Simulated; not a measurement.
# F8Rb2Au2, r2SCAN: a self-consistent calculation at fixed positions

Program: an electronic-structure code (development build), plane waves with its own PAW datasets. The cell is a known structure type with other elements put in, then strained and with its atoms displaced. It was generated, and needn't be a real material.

## Input

Lengths are in Å, energies in eV and positions fractional. Keys for the starting density, mixing and convergence are left out.

```yaml
crystal:
  lattice:
    - [0.045712, 5.17507, 0.100325]
    - [1.256325, -2.473264, 5.1283]
    - [8.883113, 0.075593, 0.086927]
  atoms:
    - { symbol: F, position: [0.29707, 0.059189, 0.152544] }
    - { symbol: F, position: [0.734795, 0.917249, 0.370319] }
    - { symbol: F, position: [0.680979, 0.964701, 0.857114] }
    - { symbol: F, position: [0.220282, 0.051239, 0.632773] }
    - { symbol: Rb, position: [0.730281, 0.478254, 0.766998] }
    - { symbol: Rb, position: [0.312967, 0.519453, 0.247814] }
    - { symbol: F, position: [0.183247, 0.373879, 0.932853] }
    - { symbol: F, position: [0.280094, 0.619138, 0.550756] }
    - { symbol: F, position: [0.830053, 0.609475, 0.088412] }
    - { symbol: F, position: [0.713278, 0.368932, 0.434721] }
    - { symbol: Au, position: [0.990978, 0.014851, 0.002036] }
    - { symbol: Au, position: [0.497673, 0.969633, 0.472424] }
kpoints:
  mp_grid: { grid: [4, 4, 2], shift: [0.0, 0.0, 0.0] }
magnetization:
  spin_polarized: false
scf:
  occupations: { method: fermi_dirac }
  lower_state_search: "off"
hamiltonian:
  pseudopotentials: { kind: paw }
  xc: r2scan
basis:
  ecutwfc: 500
```

## Result

- Free energy: -39358.0692 eV per cell, -3279.8391 eV per atom (its zero depends on the PAW datasets)
- Energy extrapolated to zero smearing: -39358.0688 eV per cell
- Valence electrons: 112
- k-points at the start of the run: 20
- Spin: not polarised

Electrons near each atom are the smooth valence density's integral over a sphere (radii in Å: F 0.96, Rb 1.40, Au 1.40). The spheres may overlap, only waves up to 11 Å⁻¹ are summed, and the values aren't ionic charges.

| Atom | Electrons |
|---|---|
| F 1 | 6.64 |
| F 2 | 6.94 |
| F 3 | 6.64 |
| F 4 | 6.62 |
| Rb 5 | 7.44 |
| Rb 6 | 7.45 |
| F 7 | 6.74 |
| F 8 | 6.75 |
| F 9 | 6.64 |
| F 10 | 6.66 |
| Au 11 | 17.91 |
| Au 12 | 18.67 |

Long-wave Fourier components of the smooth valence density, as its integral over the cell times exp(-iG·r), in electrons:

| h k l | d, Å | Re | Im |
|---|---|---|---|
| 0 0 1 | 8.603 | -0.67 | -4.80 |
| 0 1 0 | 5.163 | 23.2 | 0.75 |
| 0 1 1 | 5.011 | 3.00 | -7.22 |
| 1 0 0 | 4.698 | -4.14 | 0.48 |
| 1 -1 0 | 4.553 | 3.07 | 4.27 |
| 1 0 1 | 4.348 | 31.0 | 5.60 |
| 0 0 2 | 4.301 | 28.2 | 5.64 |
| 1 -1 -1 | 4.208 | 32.3 | -1.31 |
| 0 1 -1 | 4.008 | -4.11 | -4.69 |
| 1 0 -1 | 3.930 | 32.8 | -2.80 |
| 1 -1 1 | 3.862 | 32.0 | -0.65 |
| 0 1 2 | 3.803 | 24.5 | 4.48 |
| 1 0 2 | 3.381 | -16.5 | -8.84 |
| 1 -1 -2 | 3.302 | 19.6 | 13.1 |

This state isn't known to be the ground state.
